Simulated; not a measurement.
# Al2S8P2, PBE: a self-consistent calculation at fixed positions

Program: an electronic-structure code (development build), plane waves with its own PAW datasets. The cell is a slab in vacuum. It was generated, and needn't be a real material.

## Input

Lengths are in Å, energies in eV and positions fractional. Keys for the starting density, mixing and convergence are left out.

```yaml
crystal:
  lattice:
    - [5.587301, 0.0, 0.0]
    - [0.004778, -8.981649, 0.0]
    - [0.0, 0.0, 21.28331555]
  atoms:
    - { symbol: Al, position: [0.505593, 0.502522, 0.46763132] }
    - { symbol: S, position: [0.196035, 0.122487, 0.53538962] }
    - { symbol: S, position: [0.799982, 0.121105, 0.39920755] }
    - { symbol: S, position: [0.197776, 0.880694, 0.40017584] }
    - { symbol: S, position: [0.803921, 0.871194, 0.53465926] }
    - { symbol: Al, position: [0.997074, 0.001792, 0.4665931] }
    - { symbol: S, position: [0.73474, 0.630492, 0.41460926] }
    - { symbol: S, position: [0.254889, 0.623462, 0.51855819] }
    - { symbol: S, position: [0.742858, 0.367561, 0.51889345] }
    - { symbol: S, position: [0.2549, 0.374834, 0.41354941] }
    - { symbol: P, position: [0.992105, 0.999514, 0.60079245] }
    - { symbol: P, position: [0.990515, 0.505119, 0.4662016] }
kpoints:
  mp_grid: { grid: [3, 2, 1], shift: [0.5, 0.0, 0.0] }
magnetization:
  spin_polarized: false
scf:
  occupations: { method: fermi_dirac }
hamiltonian:
  pseudopotentials: { kind: paw }
  xc: pbe
basis:
  ecutwfc: 420
```

## Result

- Free energy: -9803.9207 eV per cell, -816.9934 eV per atom (its zero depends on the PAW datasets)
- Energy extrapolated to zero smearing: -9803.8287 eV per cell
- Valence electrons: 64
- k-points at the start of the run: 4
- Spin: not polarised

Electrons near each atom are the smooth valence density's integral over a sphere (radii in Å: Al 1.40, S 1.32, P 1.39). The spheres may overlap, only waves up to 11 Å⁻¹ are summed, and the values aren't ionic charges.

| Atom | Electrons |
|---|---|
| Al 1 | 3.43 |
| S 2 | 5.45 |
| S 3 | 5.12 |
| S 4 | 5.13 |
| S 5 | 5.45 |
| Al 6 | 3.20 |
| S 7 | 5.49 |
| S 8 | 5.49 |
| S 9 | 5.44 |
| S 10 | 5.40 |
| P 11 | 4.53 |
| P 12 | 5.06 |

Long-wave Fourier components of the smooth valence density, as the integral over the cell of the density times exp(-iG·r), in electrons:

| h k l | d, Å | Re | Im |
|---|---|---|---|
| 0 0 1 | 21.283 | -57.2 | -8.52 |
| 0 0 2 | 10.642 | 40.0 | 12.9 |
| 0 1 0 | 8.982 | 0.57 | 0.17 |
| 0 1 1 | 8.275 | 0.78 | 3.10 |
| 0 1 -1 | 8.275 | 0.73 | -3.47 |
| 0 0 3 | 7.094 | -19.5 | -11.3 |
| 0 1 2 | 6.864 | -3.94 | -5.63 |
| 0 1 -2 | 6.864 | -3.78 | 6.04 |
| 1 0 0 | 5.587 | 12.4 | 0.41 |
| 0 1 3 | 5.567 | 6.91 | 6.97 |
| 0 1 -3 | 5.567 | 6.57 | -7.37 |
| 1 0 1 | 5.404 | -10.9 | 0.13 |
| 1 0 -1 | 5.404 | -10.7 | -0.87 |
| 0 0 4 | 5.321 | 3.24 | 4.83 |

This state isn't known to be the ground state.
